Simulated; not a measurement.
# Ru2N4, r2SCAN with spin-orbit coupling: a self-consistent calculation at fixed positions

Program: an electronic-structure code (development build), plane waves with its own PAW datasets. The cell is a known structure type with other elements put in, at an estimated volume. It was generated, and needn't be a real material.

## Input

Lengths are in Å, energies in eV and positions fractional. Keys for the starting density, mixing and convergence are left out.

```yaml
crystal:
  lattice:
    - [4.541157, 0.0, 0.0]
    - [0.0, 4.541157, 0.0]
    - [0.0, 0.0, 3.130586]
  atoms:
    - { symbol: Ru, position: [0.0, 0.0, 0.0], spin: 2, spin_axis: [0.0, 0.0, 1.0] }
    - { symbol: Ru, position: [0.5, 0.5, 0.5], spin: 2, spin_axis: [0.0, 0.0, 1.0] }
    - { symbol: "N", position: [0.31, 0.31, 0.0] }
    - { symbol: "N", position: [0.19, 0.81, 0.5] }
    - { symbol: "N", position: [0.69, 0.69, 0.0] }
    - { symbol: "N", position: [0.81, 0.19, 0.5] }
kpoints:
  mp_grid: { grid: [4, 4, 6], shift: [0.5, 0.5, 0.5] }
magnetization:
  noncollinear: true
  spin_orbit: true
scf:
  occupations: { method: fermi_dirac }
hamiltonian:
  pseudopotentials: { kind: paw_fr }
  xc: r2scan
basis:
  ecutwfc: 500
```

## Result

- Free energy: -13302.4331 eV per cell, -2217.0722 eV per atom (its zero depends on the PAW datasets)
- Energy extrapolated to zero smearing: -13302.3708 eV per cell
- Valence electrons: 52
- k-points at the start of the run: 9
- Spin: spinor wavefunctions
- Total spin moment of the cell: about (0.0, 0.0, -1.3) μB

Electrons near each atom are the smooth valence density's integral over a sphere (radii in Å: Ru 1.40, N 1.02). The spheres may overlap, only waves up to 11 Å⁻¹ are summed, and the values aren't ionic charges. The spin moments are the program's own, under a smooth weight round each atom that overlaps its neighbours', so an atom can show some of a neighbour's spin and they needn't add up to the total.

| Atom | Electrons | Spin moment (x, y, z), μB |
|---|---|---|
| Ru 1 | 15.94 | 0.00, 0.00, 0.00 |
| Ru 2 | 15.94 | 0.00, 0.00, 0.00 |
| N 3 | 4.87 | 0.00, 0.00, -0.32 |
| N 4 | 4.87 | 0.00, 0.00, -0.32 |
| N 5 | 4.87 | 0.00, 0.00, -0.32 |
| N 6 | 4.87 | 0.00, 0.00, -0.32 |

Long-wave Fourier components of the smooth valence density, as its integral over the cell times exp(-iG·r), in electrons:

| h k l | d, Å | Re | Im |
|---|---|---|---|
| 1 1 0 | 3.211 | 22.0 | 0.00 |
| 1 -1 0 | 3.211 | 22.0 | 0.00 |
| 0 1 1 | 2.578 | 12.0 | 0.00 |
| 0 1 -1 | 2.578 | 12.0 | 0.00 |
| 1 0 1 | 2.578 | 12.0 | 0.00 |
| 1 0 -1 | 2.578 | 12.0 | 0.00 |
| 0 2 0 | 2.271 | 6.70 | 0.00 |
| 2 0 0 | 2.271 | 6.70 | 0.00 |
| 1 1 1 | 2.242 | -8.33 | 0.00 |
| 1 1 -1 | 2.242 | -8.33 | 0.00 |
| 1 -1 1 | 2.242 | 8.33 | 0.00 |
| 1 -1 -1 | 2.242 | 8.33 | 0.00 |
| 1 2 0 | 2.031 | 5.36 | 0.00 |
| 1 -2 0 | 2.031 | -5.36 | 0.00 |

This state isn't known to be the ground state.
